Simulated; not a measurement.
# YH2, PBE: a self-consistent calculation at fixed positions

Program: an electronic-structure code (development build), plane waves with its own PAW datasets. The cell is a crystal's, with a point defect. It was generated, and needn't be a real material.

## Input

Lengths are in Å, energies in eV and positions fractional. Keys for the starting density, mixing and convergence are left out.

```yaml
crystal:
  lattice:
    - [0.013679, 2.324492, 2.406348]
    - [2.670154, -0.103188, 2.523215]
    - [2.665396, 2.436601, -0.098431]
  atoms:
    - { symbol: "Y", position: [0.997187, 0.032508, 0.008446] }
    - { symbol: H, position: [0.2519, 0.245734, 0.237241] }
    - { symbol: H, position: [0.762112, 0.7511, 0.741806] }
kpoints:
  mp_grid: { grid: [6, 6, 6], shift: [0.0, 0.5, 0.0] }
magnetization:
  spin_polarized: false
scf:
  occupations: { method: fermi_dirac }
  lower_state_search: "off"
hamiltonian:
  pseudopotentials: { kind: paw }
  xc: pbe
basis:
  ecutwfc: 420
```

## Result

- Free energy: -3882.2727 eV per cell, -1294.0909 eV per atom (its zero depends on the PAW datasets)
- Energy extrapolated to zero smearing: -3882.2626 eV per cell
- Valence electrons: 13
- k-points at the start of the run: 108
- Spin: not polarised

Electrons near each atom are the smooth valence density's integral over a sphere (radii in Å: Y 1.40, H 0.66). The spheres may overlap, only waves up to 11 Å⁻¹ are summed, and the values aren't ionic charges.

| Atom | Electrons |
|---|---|
| Y 1 | 9.02 |
| H 2 | 0.73 |
| H 3 | 0.71 |

Long-wave Fourier components of the smooth valence density, as the integral over the cell of the density times exp(-iG·r), in electrons:

| h k l | d, Å | Re | Im |
|---|---|---|---|
| 0 1 0 | 3.012 | 5.19 | -1.07 |
| 0 0 1 | 3.006 | 5.27 | -0.28 |
| 1 1 1 | 2.841 | 4.65 | -1.15 |
| 1 0 0 | 2.822 | 4.89 | 0.08 |
| 0 1 1 | 2.661 | 3.04 | -1.28 |
| 1 1 0 | 2.507 | 2.83 | -0.74 |
| 1 0 1 | 2.425 | 2.76 | -0.17 |
| 1 2 1 | 1.831 | 3.00 | -0.96 |
| 0 1 -1 | 1.824 | 3.18 | -0.40 |
| 1 0 -1 | 1.818 | 3.16 | 0.06 |
| 1 1 2 | 1.796 | 2.98 | -0.56 |
| 1 -1 0 | 1.789 | 3.00 | 0.43 |
| 2 1 1 | 1.672 | 2.50 | -0.41 |
| 0 2 1 | 1.597 | 1.38 | -0.69 |

This state isn't known to be the ground state.
